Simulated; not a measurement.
# RhBr4, a composed functional: a self-consistent calculation at fixed positions

Program: an electronic-structure code (development build), plane waves with its own PAW datasets. The system is an isolated atom, molecule or cluster in a periodic box.

## Input

Lengths are in Å, energies in eV and positions fractional. Keys for the starting density, mixing and convergence are left out.

```yaml
crystal:
  lattice:
    - [13.210092, 0.0, 0.0]
    - [0.0, 13.210092, 0.0]
    - [0.0, 0.0, 13.210092]
  atoms:
    - { symbol: Rh, position: [0.5, 0.5, 0.5], spin: 1 }
    - { symbol: Br, position: [0.603792575, 0.603792575, 0.603792575] }
    - { symbol: Br, position: [0.603792575, 0.396207425, 0.396207425] }
    - { symbol: Br, position: [0.396207425, 0.603792575, 0.396207425] }
    - { symbol: Br, position: [0.396207425, 0.396207425, 0.603792575] }
kpoints:
  mp_grid: { grid: [1, 1, 1], shift: [0, 0, 0] }
magnetization:
  spin_polarized: true
scf:
  occupations: { method: fermi_dirac }
hamiltonian:
  pseudopotentials: { kind: paw }
  xc: { exchange: pbe, correlation: pbe, exx: { coeff: 0.34 } }
basis:
  ecutwfc: 420
```

## Result

- Free energy: -17546.9638 eV per cell, -3509.3928 eV per atom (its zero depends on the PAW datasets)
- Energy extrapolated to zero smearing: -17546.9638 eV per cell
- Valence electrons: 45
- k-points at the start of the run: 1
- Spin: collinear
- Total spin moment of the cell: about 1.0 μB

Electrons near each atom are the smooth valence density's integral over a sphere (radii in Å: Rh 1.40, Br 1.40). The spheres may overlap, only waves up to 11 Å⁻¹ are summed, and the values aren't ionic charges. The spin moments are the program's own, from other spheres that don't overlap.

| Atom | Electrons | Spin moment, μB |
|---|---|---|
| Rh 1 | 16.12 | 0.59 |
| Br 2 | 6.02 | 0.03 |
| Br 3 | 6.02 | 0.03 |
| Br 4 | 6.05 | 0.11 |
| Br 5 | 6.02 | 0.03 |

Long-wave Fourier components of the smooth valence density, as its integral over the cell times exp(-iG·r), in electrons:

| h k l | d, Å | Re | Im |
|---|---|---|---|
| 0 0 1 | 13.210 | -37.7 | -0.02 |
| 0 1 0 | 13.210 | -37.7 | 0.02 |
| 1 0 0 | 13.210 | -37.7 | -0.02 |
| 0 1 1 | 9.341 | 32.1 | 0.00 |
| 0 1 -1 | 9.341 | 32.1 | -0.01 |
| 1 0 1 | 9.341 | 32.1 | 0.01 |
| 1 0 -1 | 9.341 | 32.1 | 0.00 |
| 1 1 0 | 9.341 | 32.1 | 0.00 |
| 1 -1 0 | 9.341 | 32.1 | 0.01 |
| 1 1 1 | 7.627 | -27.7 | -5.35 |
| 1 1 -1 | 7.627 | -27.7 | 5.35 |
| 1 -1 1 | 7.627 | -27.6 | 5.34 |
| 1 -1 -1 | 7.627 | -27.7 | -5.35 |
| 0 0 2 | 6.605 | 21.3 | 0.03 |

This state isn't known to be the ground state.
